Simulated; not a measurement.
# ZnCrF6, BLYP: a self-consistent calculation at fixed positions

Program: an electronic-structure code (development build), plane waves with its own PAW datasets. The cell is a known structure type with other elements put in, then strained and with its atoms displaced. It was generated, and needn't be a real material.

## Input

Lengths are in Å, energies in eV and positions fractional. Keys for the starting density, mixing and convergence are left out.

```yaml
crystal:
  lattice:
    - [2.426176, 4.204139, 0.078432]
    - [-2.474369, 4.231963, 0.021539]
    - [0.067995, -2.75935, 4.46976]
  atoms:
    - { symbol: Zn, position: [0.462254, 0.567028, 0.527697] }
    - { symbol: Cr, position: [0.992303, 0.009454, 0.001978] }
    - { symbol: F, position: [0.172324, 0.667211, 0.751486] }
    - { symbol: F, position: [0.907544, 0.138235, 0.752577] }
    - { symbol: F, position: [0.635181, 0.9587, 0.779985] }
    - { symbol: F, position: [0.785219, 0.368306, 0.225709] }
    - { symbol: F, position: [0.083518, 0.758944, 0.226667] }
    - { symbol: F, position: [0.415276, 0.0784, 0.242629] }
kpoints:
  mp_grid: { grid: [5, 5, 4], shift: [0.5, 0.0, 0.0] }
magnetization:
  spin_polarized: false
scf:
  occupations: { method: methfessel_paxton, width: 0.1369 }
  lower_state_search: "off"
hamiltonian:
  pseudopotentials: { kind: paw }
  xc: blyp
basis:
  ecutwfc: 420
```

## Result

- Free energy: -11576.1569 eV per cell, -1447.0196 eV per atom (its zero depends on the PAW datasets)
- Energy extrapolated to zero smearing: -11576.1507 eV per cell
- Valence electrons: 68
- k-points at the start of the run: 51
- Spin: not polarised

Electrons near each atom are the smooth valence density's integral over a sphere (radii in Å: Zn 1.40, Cr 1.40, F 0.96). The spheres may overlap, only waves up to 11 Å⁻¹ are summed, and the values aren't ionic charges.

| Atom | Electrons |
|---|---|
| Zn 1 | 11.18 |
| Cr 2 | 17.72 |
| F 3 | 6.85 |
| F 4 | 6.97 |
| F 5 | 6.82 |
| F 6 | 6.77 |
| F 7 | 6.75 |
| F 8 | 6.67 |

Long-wave Fourier components of the smooth valence density, as its integral over the cell times exp(-iG·r), in electrons:

| h k l | d, Å | Re | Im |
|---|---|---|---|
| 0 0 1 | 4.501 | 5.04 | 1.43 |
| 1 0 0 | 4.061 | 6.72 | 0.57 |
| 0 1 0 | 4.051 | 10.5 | 4.17 |
| 1 1 -1 | 3.998 | 8.07 | -2.75 |
| 1 1 0 | 3.615 | 23.5 | 4.77 |
| 0 1 -1 | 3.615 | 23.0 | -7.24 |
| 1 0 -1 | 3.525 | 20.8 | 2.72 |
| 1 0 1 | 2.677 | 14.2 | 4.05 |
| 0 1 1 | 2.635 | 12.6 | -0.53 |
| 1 1 -2 | 2.605 | 13.1 | -1.43 |
| 1 2 -1 | 2.451 | 4.15 | -8.27 |
| 1 -1 0 | 2.450 | -1.37 | 3.91 |
| 2 1 -1 | 2.426 | 6.74 | 4.56 |
| 1 1 1 | 2.299 | -4.42 | 5.42 |

This state isn't known to be the ground state.
